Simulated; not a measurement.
# Br4Rb2, a composed functional: a self-consistent calculation at fixed positions

Program: an electronic-structure code (development build), plane waves with its own PAW datasets. The cell is a known structure type with other elements put in, at an estimated volume. It was generated, and needn't be a real material.

## Input

Lengths are in Å, energies in eV and positions fractional. Keys for the starting density, mixing and convergence are left out.

```yaml
crystal:
  lattice:
    - [4.333045, 0.0, 0.0]
    - [0.0, 4.333045, 0.0]
    - [0.0, 0.0, 12.370191]
  atoms:
    - { symbol: Br, position: [0.0, 0.5, 0.139] }
    - { symbol: Br, position: [0.0, 0.5, 0.639] }
    - { symbol: Br, position: [0.5, 0.0, 0.361] }
    - { symbol: Br, position: [0.5, 0.0, 0.861] }
    - { symbol: Rb, position: [0.0, 0.0, 0.0] }
    - { symbol: Rb, position: [0.5, 0.5, 0.5] }
kpoints:
  mp_grid: { grid: [4, 4, 2], shift: [0.0, 0.0, 0.5] }
magnetization:
  spin_polarized: false
scf:
  occupations: { method: fermi_dirac }
  lower_state_search: "off"
hamiltonian:
  pseudopotentials: { kind: paw }
  xc: { exchange: { b88: 0.62, rpw86: 0.38 }, correlation: pbe }
basis:
  ecutwfc: 420
```

## Result

- Free energy: -17793.9808 eV per cell, -2965.6635 eV per atom (its zero depends on the PAW datasets)
- Energy extrapolated to zero smearing: -17793.7752 eV per cell
- Valence electrons: 46
- k-points at the start of the run: 6
- Spin: not polarised

Electrons near each atom are the smooth valence density's integral over a sphere (radii in Å: Br 1.40, Rb 1.40). The spheres may overlap, only waves up to 11 Å⁻¹ are summed, and the values aren't ionic charges.

| Atom | Electrons |
|---|---|
| Br 1 | 6.01 |
| Br 2 | 6.01 |
| Br 3 | 6.01 |
| Br 4 | 6.01 |
| Rb 5 | 7.65 |
| Rb 6 | 7.65 |

Long-wave Fourier components of the smooth valence density, as its integral over the cell times exp(-iG·r), in electrons:

| h k l | d, Å | Re | Im |
|---|---|---|---|
| 0 0 2 | 6.185 | 10.3 | 0.00 |
| 0 1 1 | 4.089 | 11.4 | 0.00 |
| 0 1 -1 | 4.089 | 11.4 | 0.00 |
| 1 0 1 | 4.089 | 11.4 | 0.00 |
| 1 0 -1 | 4.089 | 11.4 | 0.00 |
| 0 1 2 | 3.549 | 0.00 | 14.8 |
| 0 1 -2 | 3.549 | 0.00 | -14.8 |
| 1 0 2 | 3.549 | 0.00 | -14.8 |
| 1 0 -2 | 3.549 | 0.00 | 14.8 |
| 0 0 4 | 3.092 | -2.64 | 0.00 |
| 1 1 0 | 3.064 | -3.21 | 0.00 |
| 1 -1 0 | 3.064 | -3.21 | 0.00 |
| 0 1 3 | 2.987 | 8.38 | 0.00 |
| 0 1 -3 | 2.987 | 8.38 | 0.00 |

This state isn't known to be the ground state.
